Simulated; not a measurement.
# Ga4Ni2Y2, a composed functional: a self-consistent calculation at fixed positions

Program: an electronic-structure code (development build), plane waves with its own PAW datasets. The cell is a known structure type with other elements put in, at an estimated volume. It was generated, and needn't be a real material.

## Input

Lengths are in Å, energies in eV and positions fractional. Keys for the starting density, mixing and convergence are left out.

```yaml
crystal:
  lattice:
    - [4.206805, 0.0, 0.0]
    - [2.103402, -4.976889, 0.0]
    - [0.0, 0.0, -6.739016]
  atoms:
    - { symbol: Ga, position: [0.364, 0.272, 0.05] }
    - { symbol: Ga, position: [0.636, 0.728, 0.55] }
    - { symbol: Ga, position: [0.636, 0.728, 0.95] }
    - { symbol: Ga, position: [0.364, 0.272, 0.45] }
    - { symbol: Ni, position: [0.204, 0.592, 0.75] }
    - { symbol: Ni, position: [0.796, 0.408, 0.25] }
    - { symbol: "Y", position: [0.915, 0.17, 0.75] }
    - { symbol: "Y", position: [0.085, 0.83, 0.25] }
kpoints:
  mp_grid: { grid: [3, 2, 2], shift: [0, 0, 0] }
magnetization:
  spin_polarized: false
scf:
  occupations: { method: fermi_dirac }
hamiltonian:
  pseudopotentials: { kind: paw }
  xc: { exchange: pbe, correlation: pbe, exx: { coeff: 0.442 } }
basis:
  ecutwfc: 420
```

## Result

The hybrid ran on the mesh above. Its free energy and density were then corrected to a 5×4×3 mesh, by adding the change that a PBE run showed between the two meshes.

- Free energy: -34519.5939 eV per cell, -4314.9492 eV per atom (its zero depends on the PAW datasets)
- Valence electrons: 110
- k-points at the start of the run: 8
- Spin: not polarised

Electrons near each atom are the smooth valence density's integral over a sphere (radii in Å: Ga 1.40, Ni 1.38, Y 1.40). The spheres may overlap, only waves up to 11 Å⁻¹ are summed, and the values aren't ionic charges.

| Atom | Electrons |
|---|---|
| Ga 1 | 12.12 |
| Ga 2 | 12.12 |
| Ga 3 | 12.12 |
| Ga 4 | 12.12 |
| Ni 5 | 17.86 |
| Ni 6 | 17.86 |
| Y 7 | 8.80 |
| Y 8 | 8.80 |

Long-wave Fourier components of the smooth valence density, as its integral over the cell times exp(-iG·r), in electrons:

| h k l | d, Å | Re | Im |
|---|---|---|---|
| 0 1 0 | 4.977 | -25.7 | 0.00 |
| 0 1 1 | 4.003 | -17.5 | 0.00 |
| 0 1 -1 | 4.003 | 17.5 | 0.00 |
| 1 1 0 | 3.875 | -6.80 | 0.00 |
| 1 0 0 | 3.875 | -6.82 | 0.00 |
| 0 0 2 | 3.369 | -9.45 | 0.00 |
| 1 1 1 | 3.359 | -12.8 | 0.00 |
| 1 1 -1 | 3.359 | 12.8 | 0.00 |
| 1 0 1 | 3.359 | 12.9 | 0.00 |
| 1 0 -1 | 3.359 | -12.9 | 0.00 |
| 0 1 2 | 2.790 | 13.7 | 0.00 |
| 0 1 -2 | 2.790 | 13.7 | 0.00 |
| 1 2 0 | 2.605 | 8.39 | 0.00 |
| 1 -1 0 | 2.605 | 8.34 | 0.00 |

This state isn't known to be the ground state.
